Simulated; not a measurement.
# YNb6Sn6, r2SCAN: a self-consistent calculation at fixed positions

Program: an electronic-structure code (development build), plane waves with its own PAW datasets. The cell is a slab in vacuum. It was generated, and needn't be a real material.

## Input

Lengths are in Å, energies in eV and positions fractional. Keys for the starting density, mixing and convergence are left out.

```yaml
crystal:
  lattice:
    - [5.637356, 0.0, 0.0]
    - [3.125548, -10.920902, 0.0]
    - [0.0, 0.0, 19.87627599]
  atoms:
    - { symbol: "Y", position: [0.188877, 0.622914, 0.50553745] }
    - { symbol: Nb, position: [0.777794, 0.914849, 0.55720666] }
    - { symbol: Nb, position: [0.275536, 0.903077, 0.55660219] }
    - { symbol: Nb, position: [0.545528, 0.797287, 0.43820077] }
    - { symbol: Nb, position: [0.815648, 0.409195, 0.55795394] }
    - { symbol: Nb, position: [0.080453, 0.299312, 0.44406732] }
    - { symbol: Nb, position: [0.613756, 0.313051, 0.44734631] }
    - { symbol: Sn, position: [0.053713, 0.864595, 0.4276455] }
    - { symbol: Sn, position: [0.290886, 0.340519, 0.5723545] }
    - { symbol: Sn, position: [0.952402, 0.120466, 0.52685019] }
    - { symbol: Sn, position: [0.485398, 0.091782, 0.44524304] }
    - { symbol: Sn, position: [0.707321, 0.539577, 0.43083612] }
    - { symbol: Sn, position: [0.635784, 0.692412, 0.56406936] }
kpoints:
  mp_grid: { grid: [4, 2, 1], shift: [0.5, 0.0, 0.0] }
magnetization:
  spin_polarized: false
scf:
  occupations: { method: fermi_dirac, width: 0.0113 }
  lower_state_search: "off"
hamiltonian:
  pseudopotentials: { kind: paw }
  xc: r2scan
efield:
  axis: 3
  dipole_correction: true
basis:
  ecutwfc: 500
```

## Result

- Free energy: -67463.8916 eV per cell, -5189.5301 eV per atom (its zero depends on the PAW datasets)
- Energy extrapolated to zero smearing: -67463.8905 eV per cell
- Valence electrons: 173
- k-points at the start of the run: 4
- Spin: not polarised

Electrons near each atom are the smooth valence density's integral over a sphere (radii in Å: Y 1.40, Nb 1.40, Sn 1.40). The spheres may overlap, only waves up to 11 Å⁻¹ are summed, and the values aren't ionic charges.

| Atom | Electrons |
|---|---|
| Y 1 | 8.77 |
| Nb 2 | 11.24 |
| Nb 3 | 11.37 |
| Nb 4 | 11.24 |
| Nb 5 | 11.26 |
| Nb 6 | 11.39 |
| Nb 7 | 11.38 |
| Sn 8 | 12.35 |
| Sn 9 | 12.33 |
| Sn 10 | 12.38 |
| Sn 11 | 12.26 |
| Sn 12 | 12.42 |
| Sn 13 | 12.49 |

Long-wave Fourier components of the smooth valence density, as its integral over the cell times exp(-iG·r), in electrons:

| h k l | d, Å | Re | Im |
|---|---|---|---|
| 0 0 1 | 19.876 | -159 | -2.26 |
| 0 1 0 | 10.921 | 2.84 | 0.67 |
| 0 0 2 | 9.938 | 122 | 3.69 |
| 0 1 1 | 9.571 | -3.92 | -0.92 |
| 0 1 -1 | 9.571 | -2.23 | 0.80 |
| 0 1 2 | 7.350 | 5.73 | -0.37 |
| 0 1 -2 | 7.350 | 1.50 | -2.66 |
| 0 0 3 | 6.625 | -71.0 | -3.77 |
| 0 1 3 | 5.665 | -8.08 | 2.90 |
| 0 1 -3 | 5.665 | -0.12 | 3.97 |
| 1 1 0 | 5.494 | -1.08 | -20.9 |
| 0 2 0 | 5.460 | -10.9 | 25.8 |
| 1 0 0 | 5.420 | -4.37 | 13.6 |
| 1 1 1 | 5.295 | -0.20 | 16.7 |

This state isn't known to be the ground state.
